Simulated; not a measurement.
# NdP, PBE: a self-consistent calculation at fixed positions

Program: an electronic-structure code (development build), plane waves with its own PAW datasets. The cell is a known structure type with other elements put in, at an estimated volume. It was generated, and needn't be a real material.

## Input

Lengths are in Å, energies in eV and positions fractional. Keys for the starting density, mixing and convergence are left out.

```yaml
crystal:
  lattice:
    - [0.0, 2.961115, 2.961115]
    - [2.961115, 0.0, 2.961115]
    - [2.961115, 2.961115, 0.0]
  atoms:
    - { symbol: Nd, position: [0.0, 0.0, 0.0] }
    - { symbol: P, position: [0.5, 0.5, 0.5] }
kpoints:
  mp_grid: { grid: [5, 5, 5], shift: [0.0, 0.0, 0.0] }
magnetization:
  spin_polarized: false
scf:
  occupations: { method: fermi_dirac }
  lower_state_search: "off"
hamiltonian:
  pseudopotentials: { kind: paw }
  xc: pbe
basis:
  ecutwfc: 420
```

## Result

- Free energy: -8088.0940 eV per cell, -4044.0470 eV per atom (its zero depends on the PAW datasets)
- Energy extrapolated to zero smearing: -8087.7824 eV per cell
- Valence electrons: 19
- k-points at the start of the run: 10
- Spin: not polarised

Electrons near each atom are the smooth valence density's integral over a sphere (radii in Å: Nd 1.40, P 1.39). The spheres may overlap, only waves up to 11 Å⁻¹ are summed, and the values aren't ionic charges.

| Atom | Electrons |
|---|---|
| Nd 1 | 11.46 |
| P 2 | 4.50 |

Long-wave Fourier components of the smooth valence density, as its integral over the cell times exp(-iG·r), in electrons:

| h k l | d, Å | Re | Im |
|---|---|---|---|
| 0 1 0 | 3.419 | 5.20 | 0.00 |
| 1 0 0 | 3.419 | 5.20 | 0.00 |
| 0 0 1 | 3.419 | 5.20 | 0.00 |
| 1 1 1 | 3.419 | 5.20 | 0.00 |
| 0 1 1 | 2.961 | 8.16 | 0.00 |
| 1 0 1 | 2.961 | 8.16 | 0.00 |
| 1 1 0 | 2.961 | 8.16 | 0.00 |
| 0 1 -1 | 2.094 | 3.95 | 0.00 |
| 1 0 -1 | 2.094 | 3.95 | 0.00 |
| 1 1 2 | 2.094 | 3.95 | 0.00 |
| 1 2 1 | 2.094 | 3.95 | 0.00 |
| 1 -1 0 | 2.094 | 3.95 | 0.00 |
| 2 1 1 | 2.094 | 3.95 | 0.00 |
| 0 2 1 | 1.786 | 2.29 | 0.00 |

This state isn't known to be the ground state.
